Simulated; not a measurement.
# Cs3Se2O8H, a composed functional: a self-consistent calculation at fixed positions

Program: an electronic-structure code (development build), plane waves with its own PAW datasets. The cell matches entry 2100809 of the Crystallography Open Database, at 1.034 times its volume per atom.

## Input

Lengths are in Å, energies in eV and positions fractional. Keys for the starting density, mixing and convergence are left out.

```yaml
crystal:
  lattice:
    - [5.506927, 3.227471, 0.0]
    - [5.506927, -3.227471, 0.0]
    - [3.262573, 0.0, -7.896034]
  atoms:
    - { symbol: Cs, position: [0.0, 0.0, 0.0] }
    - { symbol: Cs, position: [0.19761, 0.19761, 0.39275] }
    - { symbol: Cs, position: [0.80239, 0.80239, 0.60725] }
    - { symbol: Se, position: [0.42686, 0.42686, 0.76527] }
    - { symbol: Se, position: [0.57314, 0.57314, 0.23473] }
    - { symbol: O, position: [0.6978, 0.27512, 0.30896] }
    - { symbol: O, position: [0.72488, 0.3022, 0.69104] }
    - { symbol: O, position: [0.3022, 0.72488, 0.69104] }
    - { symbol: O, position: [0.27512, 0.6978, 0.30896] }
    - { symbol: O, position: [0.3905, 0.3905, 0.9789] }
    - { symbol: O, position: [0.6095, 0.6095, 0.0211] }
    - { symbol: O, position: [0.28748, 0.28748, 0.7374] }
    - { symbol: O, position: [0.71252, 0.71252, 0.2626] }
    - { symbol: H, position: [0.5, 0.5, 0.0] }
kpoints:
  mp_grid: { grid: [4, 4, 3], shift: [0.5, 0.5, 0.5] }
magnetization:
  spin_polarized: false
scf:
  occupations: { method: fermi_dirac }
  lower_state_search: "off"
hamiltonian:
  pseudopotentials: { kind: paw }
  xc:
    exchange: { pbe: { weight: 1.0, kappa: 1.124, mu: 0.1423 } }
    correlation: pbe
basis:
  ecutwfc: 420
```

## Result

- Free energy: -32157.7734 eV per cell, -2296.9838 eV per atom (its zero depends on the PAW datasets)
- Energy extrapolated to zero smearing: -32157.7734 eV per cell
- Valence electrons: 108
- k-points at the start of the run: 16
- Spin: not polarised

Electrons near each atom are the smooth valence density's integral over a sphere (radii in Å: Cs 1.40, Se 1.40, O 0.95, H 0.66). The spheres may overlap, only waves up to 11 Å⁻¹ are summed, and the values aren't ionic charges.

| Atom | Electrons |
|---|---|
| Cs 1 | 6.69 |
| Cs 2 | 6.69 |
| Cs 3 | 6.69 |
| Se 4 | 18.11 |
| Se 5 | 18.11 |
| O 6 | 5.75 |
| O 7 | 5.75 |
| O 8 | 5.75 |
| O 9 | 5.75 |
| O 10 | 5.76 |
| O 11 | 5.76 |
| O 12 | 5.75 |
| O 13 | 5.75 |
| H 14 | 0.69 |

Long-wave Fourier components of the smooth valence density, as its integral over the cell times exp(-iG·r), in electrons:

| h k l | d, Å | Re | Im |
|---|---|---|---|
| 0 0 1 | 7.896 | 1.64 | 0.00 |
| 0 1 0 | 5.451 | -31.5 | 0.00 |
| 1 0 0 | 5.451 | -31.5 | 0.00 |
| 1 1 1 | 5.297 | -18.1 | 0.00 |
| 1 1 0 | 5.090 | 27.6 | 0.00 |
| 1 0 1 | 4.988 | 9.68 | 0.00 |
| 0 1 1 | 4.988 | 9.68 | 0.00 |
| 0 1 -1 | 4.110 | -22.0 | 0.00 |
| 1 0 -1 | 4.110 | -22.0 | 0.00 |
| 0 0 2 | 3.948 | -31.9 | 0.00 |
| 1 1 2 | 3.930 | -17.1 | 0.00 |
| 1 1 -1 | 3.685 | 31.3 | 0.00 |
| 1 0 2 | 3.562 | 32.6 | 0.00 |
| 0 1 2 | 3.562 | 32.6 | 0.00 |

This state isn't known to be the ground state.
